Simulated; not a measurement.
# B2Na2P4K4, r2SCAN: a self-consistent calculation at fixed positions

Program: an electronic-structure code (development build), plane waves with its own PAW datasets. The cell is a slab in vacuum. It was generated, and needn't be a real material.

## Input

Lengths are in Å, energies in eV and positions fractional. Keys for the starting density, mixing and convergence are left out.

```yaml
crystal:
  lattice:
    - [10.97724, 0.0, 0.0]
    - [1.529526, 9.665404, 0.0]
    - [0.0, 0.0, 19.19955608]
  atoms:
    - { symbol: B, position: [0.034381, 0.332874, 0.55728143] }
    - { symbol: Na, position: [0.864457, 0.590535, 0.44337143] }
    - { symbol: Na, position: [0.156194, 0.693499, 0.5188161] }
    - { symbol: P, position: [0.380281, 0.749451, 0.44271857] }
    - { symbol: P, position: [0.64716, 0.538375, 0.51346278] }
    - { symbol: K, position: [0.826899, 0.24424, 0.45865877] }
    - { symbol: K, position: [0.201863, 0.04171, 0.49927361] }
    - { symbol: B, position: [0.516007, 0.644304, 0.47969792] }
    - { symbol: P, position: [0.116251, 0.419532, 0.48996044] }
    - { symbol: P, position: [0.931576, 0.863105, 0.46040388] }
    - { symbol: K, position: [0.420743, 0.361861, 0.46612722] }
    - { symbol: K, position: [0.608802, 0.929353, 0.49574663] }
kpoints:
  mp_grid: { grid: [2, 2, 1], shift: [0.0, 0.0, 0.0] }
magnetization:
  spin_polarized: false
scf:
  occupations: { method: fermi_dirac }
  lower_state_search: "off"
hamiltonian:
  pseudopotentials: { kind: paw }
  xc: r2scan
efield:
  axis: 3
  dipole_correction: true
  amplitude: 0.125
basis:
  ecutwfc: 500
```

## Result

- Free energy: -12493.9173 eV per cell, -1041.1598 eV per atom (its zero depends on the PAW datasets)
- Energy extrapolated to zero smearing: -12493.7120 eV per cell
- Valence electrons: 80
- k-points at the start of the run: 4
- Spin: not polarised

Electrons near each atom are the smooth valence density's integral over a sphere (radii in Å: B 1.15, Na 1.40, P 1.39, K 1.40). The spheres may overlap, only waves up to 11 Å⁻¹ are summed, and the values aren't ionic charges.

| Atom | Electrons |
|---|---|
| B 1 | 2.41 |
| Na 2 | 8.21 |
| Na 3 | 8.21 |
| P 4 | 4.54 |
| P 5 | 4.62 |
| K 6 | 7.80 |
| K 7 | 7.80 |
| B 8 | 3.01 |
| P 9 | 4.53 |
| P 10 | 4.03 |
| K 11 | 7.80 |
| K 12 | 7.80 |

Long-wave Fourier components of the smooth valence density, as the integral over the cell of the density times exp(-iG·r), in electrons:

| h k l | d, Å | Re | Im |
|---|---|---|---|
| 0 0 1 | 19.200 | -76.7 | -8.62 |
| 1 0 0 | 10.842 | 4.91 | -0.90 |
| 0 1 0 | 9.665 | -8.79 | 6.79 |
| 0 0 2 | 9.600 | 67.6 | 15.6 |
| 1 0 1 | 9.441 | -1.35 | 1.60 |
| 1 0 -1 | 9.441 | -7.54 | 0.79 |
| 0 1 1 | 8.633 | 9.17 | -4.86 |
| 0 1 -1 | 8.633 | 6.94 | -8.06 |
| 1 1 0 | 7.850 | -0.15 | -3.95 |
| 1 1 1 | 7.266 | 0.18 | 3.09 |
| 1 1 -1 | 7.266 | 0.11 | 3.91 |
| 1 0 2 | 7.187 | -2.74 | -2.74 |
| 1 0 -2 | 7.187 | 9.07 | -1.41 |
| 0 1 2 | 6.811 | -7.43 | 2.54 |

This state isn't known to be the ground state.
